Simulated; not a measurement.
# Cr2Si6Ba, r2SCAN: a self-consistent calculation at fixed positions

Program: an electronic-structure code (development build), plane waves with its own PAW datasets. The cell is a known structure type with other elements put in, then strained and with its atoms displaced. It was generated, and needn't be a real material.

## Input

Lengths are in Å, energies in eV and positions fractional. Keys for the starting density, mixing and convergence are left out.

```yaml
crystal:
  lattice:
    - [0.032735, 0.007405, 3.712823]
    - [3.76139, -4.816756, 1.881096]
    - [3.78054, 4.857675, -1.811871]
  atoms:
    - { symbol: Cr, position: [0.141492, 0.840146, 0.157546] }
    - { symbol: Cr, position: [0.863483, 0.150391, 0.855579] }
    - { symbol: Si, position: [0.321421, 0.856767, 0.521987] }
    - { symbol: Si, position: [0.661248, 0.126929, 0.460511] }
    - { symbol: Si, position: [0.669032, 0.541865, 0.885113] }
    - { symbol: Si, position: [0.351549, 0.474404, 0.138998] }
    - { symbol: Si, position: [0.490486, 0.88937, 0.86249] }
    - { symbol: Si, position: [0.460176, 0.132095, 0.135961] }
    - { symbol: Ba, position: [0.001764, 0.487202, 0.483548] }
kpoints:
  mp_grid: { grid: [5, 3, 3], shift: [0.5, 0.0, 0.5] }
magnetization:
  spin_polarized: false
scf:
  occupations: { method: fermi_dirac, width: 0.0334 }
  lower_state_search: "off"
hamiltonian:
  pseudopotentials: { kind: paw }
  xc: r2scan
basis:
  ecutwfc: 500
```

## Result

- Free energy: -16557.4085 eV per cell, -1839.7121 eV per atom (its zero depends on the PAW datasets)
- Energy extrapolated to zero smearing: -16557.3973 eV per cell
- Valence electrons: 62
- k-points at the start of the run: 23
- Spin: not polarised

Electrons near each atom are the smooth valence density's integral over a sphere (radii in Å: Cr 1.40, Si 1.40, Ba 1.40). The spheres may overlap, only waves up to 11 Å⁻¹ are summed, and the values aren't ionic charges.

| Atom | Electrons |
|---|---|
| Cr 1 | 13.78 |
| Cr 2 | 13.69 |
| Si 3 | 3.92 |
| Si 4 | 3.87 |
| Si 5 | 3.74 |
| Si 6 | 4.00 |
| Si 7 | 4.53 |
| Si 8 | 4.64 |
| Ba 9 | 7.71 |

Long-wave Fourier components of the smooth valence density, as its integral over the cell times exp(-iG·r), in electrons:

| h k l | d, Å | Re | Im |
|---|---|---|---|
| 0 0 1 | 5.980 | 9.42 | -1.99 |
| 0 1 0 | 5.918 | 9.08 | 0.02 |
| 0 1 -1 | 4.841 | -2.00 | -1.16 |
| 0 1 1 | 3.770 | 20.3 | 0.76 |
| 1 0 0 | 3.471 | 11.2 | -0.77 |
| 1 1 -1 | 3.462 | 8.47 | 0.14 |
| 1 1 0 | 3.355 | 15.7 | -0.21 |
| 1 0 -1 | 3.307 | 15.9 | 0.70 |
| 0 0 2 | 2.990 | -1.32 | 1.45 |
| 0 1 -2 | 2.978 | -18.8 | -1.76 |
| 0 2 0 | 2.959 | -2.08 | -0.12 |
| 0 2 -1 | 2.955 | -18.2 | -2.30 |
| 1 0 1 | 2.768 | -9.12 | 0.14 |
| 1 2 -1 | 2.747 | -12.7 | -1.06 |

This state isn't known to be the ground state.
